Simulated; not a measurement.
# Se2Tm2, PBE +U: a self-consistent calculation at fixed positions

Program: an electronic-structure code (development build), plane waves with its own PAW datasets. The cell matches entry 1538049 of the Crystallography Open Database, at 1.002 times its volume per atom.

## Input

Lengths are in Å, energies in eV and positions fractional. Keys for the starting density, mixing and convergence are left out.

```yaml
crystal:
  lattice:
    - [0.0, 5.70987398, 5.70987398]
    - [2.85493699, 0.0, 2.85493699]
    - [2.85493699, 2.85493699, 0.0]
  atoms:
    - { symbol: Se, position: [0.0, 0.0, 0.0] }
    - { symbol: Se, position: [0.5, 0.0, 0.0] }
    - { symbol: Tm, position: [0.25, 0.5, 0.5], spin: 2.0 }
    - { symbol: Tm, position: [0.75, 0.5, 0.5], spin: 2.0 }
kpoints:
  mp_grid: { grid: [3, 6, 6], shift: [0.0, 0.0, 0.0] }
magnetization:
  spin_polarized: true
scf:
  occupations: { method: fermi_dirac }
hamiltonian:
  pseudopotentials: { kind: paw }
  xc: pbe
  hubbard:
    projectors: all-electron-ortho-atomic
    sites: [{ species: Tm, l: f, u_eff: 5.49 }]
basis:
  ecutwfc: 420
```

## Result

- Free energy: -36767.9201 eV per cell, -9191.9800 eV per atom (its zero depends on the PAW datasets)
- Energy extrapolated to zero smearing: -36767.9079 eV per cell
- Valence electrons: 78
- k-points at the start of the run: 16
- Spin: collinear
- Total spin moment of the cell: about 2.0 μB

Electrons near each atom are the smooth valence density's integral over a sphere (radii in Å: Se 1.40, Tm 1.40). The spheres may overlap, only waves up to 11 Å⁻¹ are summed, and the values aren't ionic charges. The spin moments are the program's own, from other spheres that don't overlap.

| Atom | Electrons | Spin moment, μB |
|---|---|---|
| Se 1 | 15.14 | 0.00 |
| Se 2 | 15.14 | 0.00 |
| Tm 3 | 20.93 | 1.04 |
| Tm 4 | 20.93 | 1.04 |

Long-wave Fourier components of the smooth valence density, as its integral over the cell times exp(-iG·r), in electrons:

| h k l | d, Å | Re | Im |
|---|---|---|---|
| 0 0 1 | 3.297 | -10.2 | 0.00 |
| 0 1 0 | 3.297 | -10.2 | 0.00 |
| 2 0 0 | 3.297 | -10.2 | 0.00 |
| 2 1 1 | 3.297 | -10.2 | 0.00 |
| 0 1 1 | 2.855 | 52.1 | 0.00 |
| 2 0 1 | 2.855 | 52.1 | 0.00 |
| 2 1 0 | 2.855 | 52.1 | 0.00 |
| 0 1 -1 | 2.019 | 39.3 | 0.00 |
| 2 0 -1 | 2.019 | 39.3 | 0.00 |
| 2 1 2 | 2.019 | 39.3 | 0.00 |
| 2 2 1 | 2.019 | 39.3 | 0.00 |
| 2 -1 0 | 2.019 | 39.3 | 0.00 |
| 4 1 1 | 2.019 | 39.3 | 0.00 |
| 0 1 2 | 1.722 | -6.80 | 0.00 |

This state isn't known to be the ground state. An open f shell has many self-consistent states, and a run often ends in a higher one.
